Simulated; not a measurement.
# Zr2Cl4, PBE: a self-consistent calculation at fixed positions

Program: an electronic-structure code (development build), plane waves with its own PAW datasets. The cell is a known structure type with other elements put in, at an estimated volume. It was generated, and needn't be a real material.

## Input

Lengths are in Å, energies in eV and positions fractional. Keys for the starting density, mixing and convergence are left out.

```yaml
crystal:
  lattice:
    - [0.0, 4.083078, 4.083078]
    - [4.083078, 0.0, 4.083078]
    - [4.083078, 4.083078, 0.0]
  atoms:
    - { symbol: Zr, position: [0.0, 0.0, 0.0] }
    - { symbol: Zr, position: [0.25, 0.25, 0.25] }
    - { symbol: Cl, position: [0.625, 0.625, 0.625] }
    - { symbol: Cl, position: [0.125, 0.625, 0.625] }
    - { symbol: Cl, position: [0.625, 0.625, 0.125] }
    - { symbol: Cl, position: [0.625, 0.125, 0.625] }
kpoints:
  mp_grid: { grid: [4, 4, 4], shift: [0.0, 0.0, 0.0] }
magnetization:
  spin_polarized: false
scf:
  occupations: { method: fermi_dirac }
  lower_state_search: "off"
hamiltonian:
  pseudopotentials: { kind: paw }
  xc: pbe
basis:
  ecutwfc: 420
```

## Result

- Free energy: -12683.6770 eV per cell, -2113.9462 eV per atom (its zero depends on the PAW datasets)
- Energy extrapolated to zero smearing: -12683.5037 eV per cell
- Valence electrons: 52
- k-points at the start of the run: 8
- Spin: not polarised

Electrons near each atom are the smooth valence density's integral over a sphere (radii in Å: Zr 1.40, Cl 1.28). The spheres may overlap, only waves up to 11 Å⁻¹ are summed, and the values aren't ionic charges.

| Atom | Electrons |
|---|---|
| Zr 1 | 9.61 |
| Zr 2 | 9.61 |
| Cl 3 | 6.15 |
| Cl 4 | 6.15 |
| Cl 5 | 6.15 |
| Cl 6 | 6.15 |

Long-wave Fourier components of the smooth valence density, as its integral over the cell times exp(-iG·r), in electrons:

| h k l | d, Å | Re | Im |
|---|---|---|---|
| 0 0 1 | 4.715 | 0.90 | -0.90 |
| 0 1 0 | 4.715 | 0.90 | -0.90 |
| 1 0 0 | 4.715 | 0.90 | -0.90 |
| 1 1 1 | 4.715 | 0.90 | 0.90 |
| 0 1 -1 | 2.887 | 11.2 | 0.00 |
| 1 0 -1 | 2.887 | 11.2 | 0.00 |
| 1 1 2 | 2.887 | 11.2 | 0.00 |
| 1 2 1 | 2.887 | 11.2 | 0.00 |
| 1 -1 0 | 2.887 | 11.2 | 0.00 |
| 2 1 1 | 2.887 | 11.2 | 0.00 |
| 0 1 2 | 2.462 | 7.99 | 7.99 |
| 0 2 1 | 2.462 | 7.99 | 7.99 |
| 1 0 2 | 2.462 | 7.99 | 7.99 |
| 1 1 -1 | 2.462 | 7.99 | -7.99 |

This state isn't known to be the ground state.
